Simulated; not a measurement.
# Ir4Se8, a composed functional: a self-consistent calculation at fixed positions

Program: an electronic-structure code (development build), plane waves with its own PAW datasets. The cell is a known structure type with other elements put in, at an estimated volume. It was generated, and needn't be a real material.

## Input

Lengths are in Å, energies in eV and positions fractional. Keys for the starting density, mixing and convergence are left out.

```yaml
crystal:
  lattice:
    - [6.060477, 0.0, 0.0]
    - [0.0, 6.060477, 0.0]
    - [0.0, 0.0, 6.060477]
  atoms:
    - { symbol: Ir, position: [0.0, 0.0, 0.0] }
    - { symbol: Ir, position: [0.5, 0.0, 0.5] }
    - { symbol: Ir, position: [0.5, 0.5, 0.0] }
    - { symbol: Ir, position: [0.0, 0.5, 0.5] }
    - { symbol: Se, position: [0.3827, 0.3827, 0.3827] }
    - { symbol: Se, position: [0.1173, 0.6173, 0.8827] }
    - { symbol: Se, position: [0.8827, 0.1173, 0.6173] }
    - { symbol: Se, position: [0.6173, 0.8827, 0.1173] }
    - { symbol: Se, position: [0.6173, 0.6173, 0.6173] }
    - { symbol: Se, position: [0.8827, 0.3827, 0.1173] }
    - { symbol: Se, position: [0.1173, 0.8827, 0.3827] }
    - { symbol: Se, position: [0.3827, 0.1173, 0.8827] }
kpoints:
  mp_grid: { grid: [3, 3, 3], shift: [0.5, 0.5, 0.5] }
magnetization:
  spin_polarized: false
scf:
  occupations: { method: fermi_dirac, width: 0.0165 }
  lower_state_search: "off"
hamiltonian:
  pseudopotentials: { kind: paw }
  xc: { exchange: { pbe: 0.39, slater: 0.61 }, correlation: pbe }
total_charge: -2
basis:
  ecutwfc: 420
```

## Result

- Free energy: -89979.3416 eV per cell, -7498.2785 eV per atom (its zero depends on the PAW datasets)
- Energy extrapolated to zero smearing: -89979.3360 eV per cell
- Valence electrons: 198
- k-points at the start of the run: 4
- Spin: not polarised

Electrons near each atom are the smooth valence density's integral over a sphere (radii in Å: Ir 1.40, Se 1.40). The spheres may overlap, only waves up to 11 Å⁻¹ are summed, and the values aren't ionic charges.

| Atom | Electrons |
|---|---|
| Ir 1 | 16.23 |
| Ir 2 | 16.23 |
| Ir 3 | 16.23 |
| Ir 4 | 16.23 |
| Se 5 | 15.26 |
| Se 6 | 15.26 |
| Se 7 | 15.26 |
| Se 8 | 15.26 |
| Se 9 | 15.26 |
| Se 10 | 15.26 |
| Se 11 | 15.26 |
| Se 12 | 15.26 |

Long-wave Fourier components of the smooth valence density, as its integral over the cell times exp(-iG·r), in electrons:

| h k l | d, Å | Re | Im |
|---|---|---|---|
| 1 1 1 | 3.499 | 7.13 | 0.00 |
| 1 1 -1 | 3.499 | 7.13 | 0.00 |
| 1 -1 1 | 3.499 | 7.13 | 0.00 |
| 1 -1 -1 | 3.499 | 7.13 | 0.00 |
| 0 0 2 | 3.030 | 48.6 | 0.00 |
| 0 2 0 | 3.030 | 48.6 | 0.00 |
| 2 0 0 | 3.030 | 48.6 | 0.00 |
| 0 2 1 | 2.710 | 53.9 | 0.00 |
| 0 2 -1 | 2.710 | -53.9 | 0.00 |
| 1 0 2 | 2.710 | 53.9 | 0.00 |
| 1 0 -2 | 2.710 | -53.9 | 0.00 |
| 2 1 0 | 2.710 | 53.9 | 0.00 |
| 2 -1 0 | 2.710 | -53.9 | 0.00 |
| 1 1 2 | 2.474 | -37.3 | 0.00 |

This state isn't known to be the ground state.
